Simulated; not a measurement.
# I2H2O2, a composed functional: a self-consistent calculation at fixed positions

Program: an electronic-structure code (development build), plane waves with its own PAW datasets. The cell is a known structure type with other elements put in, at an estimated volume, with no exact symmetry. It was generated, and needn't be a real material.

## Input

Lengths are in Å, energies in eV and positions fractional. Keys for the starting density, mixing and convergence are left out.

```yaml
crystal:
  lattice:
    - [3.64229862, 0.00902101, 0.03078667]
    - [0.00902101, 3.62444433, -0.03903879]
    - [0.07064628, -0.08958202, 8.34337876]
  atoms:
    - { symbol: I, position: [0.212097, 0.206374, 0.63554] }
    - { symbol: I, position: [0.757192, 0.725123, 0.33373] }
    - { symbol: H, position: [0.259718, 0.287132, 0.237278] }
    - { symbol: H, position: [0.796109, 0.735236, 0.782907] }
    - { symbol: O, position: [0.792333, 0.267787, 0.973087] }
    - { symbol: O, position: [0.283295, 0.733027, 0.007696] }
kpoints:
  mp_grid: { grid: [5, 5, 2], shift: [0.0, 0.5, 0.5] }
magnetization:
  spin_polarized: false
scf:
  occupations: { method: fermi_dirac }
  lower_state_search: "off"
hamiltonian:
  pseudopotentials: { kind: paw }
  xc: { exchange: r2scan, correlation: pbesol }
basis:
  ecutwfc: 500
```

## Result

- Free energy: -16230.3635 eV per cell, -2705.0606 eV per atom (its zero depends on the PAW datasets)
- Energy extrapolated to zero smearing: -16230.2497 eV per cell
- Valence electrons: 48
- k-points at the start of the run: 25
- Spin: not polarised

Electrons near each atom are the smooth valence density's integral over a sphere (radii in Å: I 1.40, H 0.66, O 0.95). The spheres may overlap, only waves up to 11 Å⁻¹ are summed, and the values aren't ionic charges.

| Atom | Electrons |
|---|---|
| I 1 | 14.88 |
| I 2 | 14.87 |
| H 3 | 0.38 |
| H 4 | 0.34 |
| O 5 | 5.12 |
| O 6 | 5.11 |

Long-wave Fourier components of the smooth valence density, as its integral over the cell times exp(-iG·r), in electrons:

| h k l | d, Å | Re | Im |
|---|---|---|---|
| 0 0 1 | 8.341 | -6.34 | -1.08 |
| 0 0 2 | 4.170 | 0.75 | -0.20 |
| 1 0 0 | 3.642 | 3.69 | 0.18 |
| 0 1 0 | 3.624 | 0.07 | 0.25 |
| 1 0 1 | 3.359 | 13.7 | 3.42 |
| 0 1 -1 | 3.350 | -19.3 | -2.11 |
| 1 0 -1 | 3.317 | -17.0 | -0.52 |
| 0 1 1 | 3.298 | 14.9 | 5.33 |
| 0 0 3 | 2.780 | 24.2 | 6.59 |
| 1 0 2 | 2.767 | -19.4 | -4.96 |
| 0 1 -2 | 2.765 | 15.1 | 0.79 |
| 1 0 -2 | 2.720 | 18.3 | -2.19 |
| 0 1 2 | 2.707 | -15.4 | -6.88 |
| 1 1 0 | 2.575 | -9.62 | -6.78 |

This state isn't known to be the ground state.
